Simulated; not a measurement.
# Mo3V, PBE: a self-consistent calculation at fixed positions

Program: an electronic-structure code (development build), plane waves with its own PAW datasets. The cell is a known structure type with other elements put in, then strained and with its atoms displaced. It was generated, and needn't be a real material.

## Input

Lengths are in Å, energies in eV and positions fractional. Keys for the starting density, mixing and convergence are left out.

```yaml
crystal:
  lattice:
    - [-0.013963, 3.596338, -0.003086]
    - [3.653182, -0.013963, -0.018574]
    - [1.841515, 1.794827, -4.302406]
  atoms:
    - { symbol: Mo, position: [0.512879, 0.504824, 0.979113] }
    - { symbol: V, position: [0.991717, 0.994104, 0.984451] }
    - { symbol: Mo, position: [0.713009, 0.218741, 0.533028] }
    - { symbol: Mo, position: [0.277823, 0.744376, 0.488604] }
kpoints:
  mp_grid: { grid: [5, 5, 4], shift: [0.5, 0.5, 0.5] }
magnetization:
  spin_polarized: false
scf:
  occupations: { method: gaussian, width: 0.016 }
  lower_state_search: "off"
hamiltonian:
  pseudopotentials: { kind: paw }
  xc: pbe
basis:
  ecutwfc: 420
```

## Result

- Free energy: -17778.5800 eV per cell, -4444.6450 eV per atom (its zero depends on the PAW datasets)
- Energy extrapolated to zero smearing: -17778.5798 eV per cell
- Valence electrons: 55
- k-points at the start of the run: 50
- Spin: not polarised

Electrons near each atom are the smooth valence density's integral over a sphere (radii in Å: Mo 1.40, V 1.40). The spheres may overlap, only waves up to 11 Å⁻¹ are summed, and the values aren't ionic charges.

| Atom | Electrons |
|---|---|
| Mo 1 | 13.11 |
| V 2 | 12.77 |
| Mo 3 | 13.24 |
| Mo 4 | 13.18 |

Long-wave Fourier components of the smooth valence density, as its integral over the cell times exp(-iG·r), in electrons:

| h k l | d, Å | Re | Im |
|---|---|---|---|
| 0 0 1 | 4.291 | 0.11 | 3.77 |
| 0 1 1 | 3.374 | 1.39 | 0.41 |
| 0 1 0 | 3.349 | 1.80 | 0.76 |
| 1 0 1 | 3.319 | 1.46 | 0.88 |
| 1 0 0 | 3.315 | -3.05 | 1.07 |
| 1 -1 0 | 2.573 | 1.04 | 0.91 |
| 1 1 1 | 2.553 | 0.95 | 0.52 |
| 0 1 2 | 2.264 | -0.99 | 0.31 |
| 0 1 -1 | 2.241 | -1.04 | 0.04 |
| 1 0 2 | 2.241 | 1.82 | 0.55 |
| 1 0 -1 | 2.237 | 4.85 | 1.19 |
| 1 -1 -1 | 2.212 | 21.4 | -1.65 |
| 1 1 2 | 2.202 | 21.4 | 2.64 |
| 1 -1 1 | 2.201 | 21.5 | -0.45 |

This state isn't known to be the ground state.
